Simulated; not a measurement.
# Se8Re4H, a composed functional: a self-consistent calculation at fixed positions

Program: an electronic-structure code (development build), plane waves with its own PAW datasets. The cell is a crystal's, with a point defect. It was generated, and needn't be a real material.

## Input

Lengths are in Å, energies in eV and positions fractional. Keys for the starting density, mixing and convergence are left out.

```yaml
crystal:
  lattice:
    - [6.733399, -0.052178, 0.197375]
    - [-3.247824, 5.994148, -0.226225]
    - [-0.010164, -2.309229, 6.20217]
  atoms:
    - { symbol: Se, position: [0.371002, 0.505226, 0.222244] }
    - { symbol: Se, position: [0.635171, 0.510481, 0.76485] }
    - { symbol: Re, position: [0.320844, 0.297794, 0.482269] }
    - { symbol: Re, position: [0.696059, 0.709003, 0.497614] }
    - { symbol: Se, position: [0.352262, 0.976716, 0.229015] }
    - { symbol: Se, position: [0.647559, 0.032122, 0.796968] }
    - { symbol: Se, position: [0.130726, 0.001258, 0.69748] }
    - { symbol: Se, position: [0.876128, 0.998284, 0.305039] }
    - { symbol: Se, position: [0.107651, 0.462424, 0.716261] }
    - { symbol: Se, position: [0.825788, 0.479942, 0.310884] }
    - { symbol: Re, position: [0.297894, 0.753599, 0.470962] }
    - { symbol: Re, position: [0.679095, 0.25437, 0.504958] }
    - { symbol: H, position: [0.46868, 0.734833, 0.984889] }
kpoints:
  mp_grid: { grid: [3, 3, 3], shift: [0.5, 0.5, 0.5] }
magnetization:
  spin_polarized: false
scf:
  occupations: { method: cold, width: 0.2562 }
  lower_state_search: "off"
hamiltonian:
  pseudopotentials: { kind: paw }
  xc:
    exchange: { pbe: { weight: 1.0, kappa: 1.171, mu: 0.1205 } }
    correlation: { pbe: { weight: 1.0, beta: 0.0351 } }
total_charge: -2
basis:
  ecutwfc: 420
```

## Result

- Free energy: -86391.2779 eV per cell, -6645.4829 eV per atom (its zero depends on the PAW datasets)
- Energy extrapolated to zero smearing: -86391.2533 eV per cell
- Valence electrons: 191
- k-points at the start of the run: 14
- Spin: not polarised

Electrons near each atom are the smooth valence density's integral over a sphere (radii in Å: Se 1.40, Re 1.40, H 0.66). The spheres may overlap, only waves up to 11 Å⁻¹ are summed, and the values aren't ionic charges.

| Atom | Electrons |
|---|---|
| Se 1 | 15.76 |
| Se 2 | 15.84 |
| Re 3 | 14.25 |
| Re 4 | 14.36 |
| Se 5 | 15.52 |
| Se 6 | 15.07 |
| Se 7 | 15.21 |
| Se 8 | 15.22 |
| Se 9 | 15.19 |
| Se 10 | 15.93 |
| Re 11 | 14.05 |
| Re 12 | 14.54 |
| H 13 | 0.55 |

Long-wave Fourier components of the smooth valence density, as its integral over the cell times exp(-iG·r), in electrons:

| h k l | d, Å | Re | Im |
|---|---|---|---|
| 0 0 1 | 6.148 | -58.1 | -2.98 |
| 1 0 0 | 5.817 | -18.5 | 3.32 |
| 1 -1 0 | 5.696 | 3.64 | -3.04 |
| 0 1 0 | 5.548 | -6.80 | -3.32 |
| 0 1 -1 | 5.178 | 0.12 | 2.52 |
| 1 -1 1 | 4.727 | -5.96 | 7.28 |
| 1 0 -1 | 4.618 | 5.92 | -7.71 |
| 1 0 1 | 3.918 | -6.50 | 3.44 |
| 1 -1 -1 | 3.784 | -3.95 | 7.72 |
| 0 1 1 | 3.522 | 12.3 | 0.98 |
| 2 -1 0 | 3.366 | 8.05 | 3.49 |
| 1 1 -1 | 3.353 | -2.16 | 10.3 |
| 1 -2 1 | 3.346 | -10.7 | -6.34 |
| 1 1 0 | 3.275 | 9.32 | -5.87 |

This state isn't known to be the ground state.
